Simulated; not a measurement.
# Rb4Se6B2, LDA: a self-consistent calculation at fixed positions

Program: an electronic-structure code (development build), plane waves with its own PAW datasets. The cell is a known structure type with other elements put in, then strained and with its atoms displaced. It was generated, and needn't be a real material.

## Input

Lengths are in Å, energies in eV and positions fractional. Keys for the starting density, mixing and convergence are left out.

```yaml
crystal:
  lattice:
    - [-0.102442, 7.032657, 0.016104]
    - [6.79936, -3.615054, -0.154236]
    - [-1.030133, 3.514888, -7.985824]
  atoms:
    - { symbol: Rb, position: [0.592779, 0.803838, 0.655675] }
    - { symbol: Rb, position: [0.448854, 0.195412, 0.364301] }
    - { symbol: Rb, position: [0.810882, 0.426231, 0.793729] }
    - { symbol: Rb, position: [0.18515, 0.566238, 0.161571] }
    - { symbol: Se, position: [0.135402, 0.861284, 0.605648] }
    - { symbol: Se, position: [0.85199, 0.164399, 0.404868] }
    - { symbol: Se, position: [0.256214, 0.348034, 0.815323] }
    - { symbol: Se, position: [0.710238, 0.647513, 0.225503] }
    - { symbol: Se, position: [0.280696, 0.015366, 0.993005] }
    - { symbol: Se, position: [0.766256, 0.9813, 0.012868] }
    - { symbol: B, position: [0.103546, 0.052863, 0.841792] }
    - { symbol: B, position: [0.871056, 0.896018, 0.143679] }
kpoints:
  mp_grid: { grid: [3, 3, 3], shift: [0.5, 0.0, 0.0] }
magnetization:
  spin_polarized: false
scf:
  occupations: { method: fermi_dirac }
  lower_state_search: "off"
hamiltonian:
  pseudopotentials: { kind: paw }
  xc: lda
basis:
  ecutwfc: 420
```

## Result

- Free energy: -45287.6463 eV per cell, -3773.9705 eV per atom (its zero depends on the PAW datasets)
- Energy extrapolated to zero smearing: -45287.4472 eV per cell
- Valence electrons: 138
- k-points at the start of the run: 14
- Spin: not polarised

Electrons near each atom are the smooth valence density's integral over a sphere (radii in Å: Rb 1.40, Se 1.40, B 1.15). The spheres may overlap, only waves up to 11 Å⁻¹ are summed, and the values aren't ionic charges.

| Atom | Electrons |
|---|---|
| Rb 1 | 7.45 |
| Rb 2 | 7.48 |
| Rb 3 | 7.44 |
| Rb 4 | 7.46 |
| Se 5 | 14.95 |
| Se 6 | 14.82 |
| Se 7 | 15.08 |
| Se 8 | 15.20 |
| Se 9 | 14.89 |
| Se 10 | 15.19 |
| B 11 | 2.65 |
| B 12 | 2.79 |

Long-wave Fourier components of the smooth valence density, as its integral over the cell times exp(-iG·r), in electrons:

| h k l | d, Å | Re | Im |
|---|---|---|---|
| 0 0 1 | 8.013 | 13.7 | 0.79 |
| 0 1 0 | 6.714 | 24.8 | -0.96 |
| 1 -1 1 | 5.957 | 16.4 | 4.29 |
| 1 0 0 | 5.842 | 9.08 | 2.39 |
| 1 -1 0 | 5.782 | 15.1 | 0.61 |
| 1 0 1 | 5.653 | 22.8 | -2.22 |
| 0 1 -1 | 5.420 | -0.53 | -1.23 |
| 0 1 1 | 4.910 | 9.75 | 2.43 |
| 1 -1 2 | 4.167 | -25.7 | 2.21 |
| 1 0 -1 | 4.136 | -31.5 | -9.58 |
| 0 0 2 | 4.007 | 0.96 | 2.14 |
| 1 -1 -1 | 3.991 | 7.65 | 3.28 |
| 1 0 2 | 3.940 | 2.71 | -7.07 |
| 1 -2 1 | 3.795 | 6.62 | 5.28 |

This state isn't known to be the ground state.
